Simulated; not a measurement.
# KAg2Se2, PBE: a self-consistent calculation at fixed positions

Program: an electronic-structure code (development build), plane waves with its own PAW datasets. The cell is a known structure type with other elements put in, at an estimated volume. It was generated, and needn't be a real material.

## Input

Lengths are in Å, energies in eV and positions fractional. Keys for the starting density, mixing and convergence are left out.

```yaml
crystal:
  lattice:
    - [-2.939951, 2.95451, 0.0]
    - [2.939951, 0.0, 7.094048]
    - [2.939951, 2.95451, 0.0]
  atoms:
    - { symbol: K, position: [0.5, 0.0, 0.5] }
    - { symbol: Ag, position: [0.25, 0.5, 0.25] }
    - { symbol: Ag, position: [0.75, 0.5, 0.75] }
    - { symbol: Se, position: [0.1428, 0.2856, 0.8572] }
    - { symbol: Se, position: [0.8572, 0.7144, 0.1428] }
kpoints:
  mp_grid: { grid: [5, 3, 5], shift: [0.5, 0.5, 0.5] }
magnetization:
  spin_polarized: false
scf:
  occupations: { method: fermi_dirac }
  lower_state_search: "off"
hamiltonian:
  pseudopotentials: { kind: paw }
  xc: pbe
basis:
  ecutwfc: 420
```

## Result

- Free energy: -27658.8911 eV per cell, -5531.7782 eV per atom (its zero depends on the PAW datasets)
- Energy extrapolated to zero smearing: -27658.8410 eV per cell
- Valence electrons: 79
- k-points at the start of the run: 24
- Spin: not polarised

Electrons near each atom are the smooth valence density's integral over a sphere (radii in Å: K 1.40, Ag 1.40, Se 1.40). The spheres may overlap, only waves up to 11 Å⁻¹ are summed, and the values aren't ionic charges.

| Atom | Electrons |
|---|---|
| K 1 | 7.81 |
| Ag 2 | 18.26 |
| Ag 3 | 18.26 |
| Se 4 | 15.11 |
| Se 5 | 15.11 |

Long-wave Fourier components of the smooth valence density, as its integral over the cell times exp(-iG·r), in electrons:

| h k l | d, Å | Re | Im |
|---|---|---|---|
| 0 1 0 | 7.094 | -33.8 | 0.00 |
| 0 0 1 | 3.999 | 9.69 | 0.00 |
| 0 1 1 | 3.999 | 9.69 | 0.00 |
| 1 0 0 | 3.999 | 9.69 | 0.00 |
| 1 -1 0 | 3.999 | 9.69 | 0.00 |
| 0 2 0 | 3.547 | 12.1 | 0.00 |
| 0 1 -1 | 3.127 | -25.3 | 0.00 |
| 0 2 1 | 3.127 | -25.3 | 0.00 |
| 1 1 0 | 3.127 | -25.3 | 0.00 |
| 1 -2 0 | 3.127 | -25.3 | 0.00 |
| 1 0 1 | 2.954 | 1.58 | 0.00 |
| 1 -1 -1 | 2.940 | 1.58 | 0.00 |
| 1 1 1 | 2.727 | 23.6 | 0.00 |
| 1 -1 1 | 2.727 | 23.6 | 0.00 |

This state isn't known to be the ground state.
